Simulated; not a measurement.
# I6PtK2, HSE06: a self-consistent calculation at fixed positions

Program: an electronic-structure code (development build), plane waves with its own PAW datasets. The cell is a known structure type with other elements put in, then strained and with its atoms displaced. It was generated, and needn't be a real material.

## Input

Lengths are in Å, energies in eV and positions fractional. Keys for the starting density, mixing and convergence are left out.

```yaml
crystal:
  lattice:
    - [7.204227, 0.108117, 0.077581]
    - [-3.508481, 6.503506, -0.069315]
    - [0.062496, -0.028393, 6.071009]
  atoms:
    - { symbol: I, position: [0.167299, 0.864611, 0.211513] }
    - { symbol: I, position: [0.161381, 0.301822, 0.267816] }
    - { symbol: I, position: [0.70079, 0.852624, 0.255222] }
    - { symbol: I, position: [0.82432, 0.139607, 0.757227] }
    - { symbol: I, position: [0.298057, 0.159203, 0.747786] }
    - { symbol: I, position: [0.851943, 0.698562, 0.746339] }
    - { symbol: Pt, position: [0.999099, 0.00043, 0.996036] }
    - { symbol: K, position: [0.332052, 0.682361, 0.752868] }
    - { symbol: K, position: [0.677434, 0.334159, 0.242203] }
kpoints:
  mp_grid: { grid: [2, 2, 2], shift: [0, 0, 0] }
magnetization:
  spin_polarized: false
scf:
  occupations: { method: fermi_dirac }
hamiltonian:
  pseudopotentials: { kind: paw }
  xc: hse06
basis:
  ecutwfc: 420
```

## Result

The hybrid ran on the mesh above. Its free energy and density were then corrected to a 3×3×3 mesh, by adding the change that a PBE run showed between the two meshes.

- Free energy: -60710.8864 eV per cell, -6745.6540 eV per atom (its zero depends on the PAW datasets)
- Valence electrons: 138
- k-points at the start of the run: 8
- Spin: not polarised

Electrons near each atom are the smooth valence density's integral over a sphere (radii in Å: I 1.40, Pt 1.40, K 1.40). The spheres may overlap, only waves up to 11 Å⁻¹ are summed, and the values aren't ionic charges.

| Atom | Electrons |
|---|---|
| I 1 | 15.40 |
| I 2 | 15.21 |
| I 3 | 15.28 |
| I 4 | 15.29 |
| I 5 | 15.31 |
| I 6 | 15.25 |
| Pt 7 | 17.80 |
| K 8 | 7.81 |
| K 9 | 7.80 |

Long-wave Fourier components of the smooth valence density, as its integral over the cell times exp(-iG·r), in electrons:

| h k l | d, Å | Re | Im |
|---|---|---|---|
| 0 1 0 | 6.555 | 36.1 | -0.57 |
| 1 0 0 | 6.391 | 30.8 | -0.06 |
| 1 -1 0 | 6.234 | 32.4 | -0.46 |
| 0 0 1 | 6.070 | 17.9 | 0.90 |
| 0 1 -1 | 4.476 | 11.5 | 2.46 |
| 1 0 1 | 4.433 | 6.82 | -0.55 |
| 0 1 1 | 4.432 | 21.0 | 2.76 |
| 1 -1 1 | 4.400 | 17.5 | -4.52 |
| 1 0 -1 | 4.371 | 22.2 | -1.77 |
| 1 -1 -1 | 4.300 | 3.94 | -2.58 |
| 1 1 0 | 3.786 | 1.94 | 1.15 |
| 1 -2 0 | 3.688 | 2.82 | 2.52 |
| 2 -1 0 | 3.600 | 1.86 | -4.33 |
| 0 2 0 | 3.278 | -22.9 | 1.26 |

This state isn't known to be the ground state.
